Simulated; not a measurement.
# ErSe, PBE: a self-consistent calculation at fixed positions

Program: an electronic-structure code (development build), plane waves with its own PAW datasets. The cell is a known structure type with other elements put in, at an estimated volume. It was generated, and needn't be a real material.

## Input

Lengths are in Å, energies in eV and positions fractional. Keys for the starting density, mixing and convergence are left out.

```yaml
crystal:
  lattice:
    - [0.0, 2.79547, 2.79547]
    - [2.79547, 0.0, 2.79547]
    - [2.79547, 2.79547, 0.0]
  atoms:
    - { symbol: Er, position: [0.0, 0.0, 0.0] }
    - { symbol: Se, position: [0.5, 0.5, 0.5] }
kpoints:
  mp_grid: { grid: [6, 6, 6], shift: [0.0, 0.0, 0.0] }
magnetization:
  spin_polarized: false
scf:
  occupations: { method: fermi_dirac }
  lower_state_search: "off"
hamiltonian:
  pseudopotentials: { kind: paw }
  xc: pbe
basis:
  ecutwfc: 420
```

## Result

- Free energy: -17559.0085 eV per cell, -8779.5043 eV per atom (its zero depends on the PAW datasets)
- Energy extrapolated to zero smearing: -17558.7488 eV per cell
- Valence electrons: 38
- k-points at the start of the run: 16
- Spin: not polarised

Electrons near each atom are the smooth valence density's integral over a sphere (radii in Å: Er 1.40, Se 1.40). The spheres may overlap, only waves up to 11 Å⁻¹ are summed, and the values aren't ionic charges.

| Atom | Electrons |
|---|---|
| Er 1 | 20.13 |
| Se 2 | 15.28 |

Long-wave Fourier components of the smooth valence density, as its integral over the cell times exp(-iG·r), in electrons:

| h k l | d, Å | Re | Im |
|---|---|---|---|
| 0 0 1 | 3.228 | 3.80 | 0.00 |
| 0 1 0 | 3.228 | 3.80 | 0.00 |
| 1 0 0 | 3.228 | 3.80 | 0.00 |
| 1 1 1 | 3.228 | 3.80 | 0.00 |
| 0 1 1 | 2.796 | 24.3 | 0.00 |
| 1 0 1 | 2.796 | 24.3 | 0.00 |
| 1 1 0 | 2.796 | 24.3 | 0.00 |
| 0 1 -1 | 1.977 | 17.8 | 0.00 |
| 1 0 -1 | 1.977 | 17.8 | 0.00 |
| 1 1 2 | 1.977 | 17.8 | 0.00 |
| 1 2 1 | 1.977 | 17.8 | 0.00 |
| 1 -1 0 | 1.977 | 17.8 | 0.00 |
| 2 1 1 | 1.977 | 17.8 | 0.00 |
| 0 1 2 | 1.686 | 1.77 | 0.00 |

This state isn't known to be the ground state.
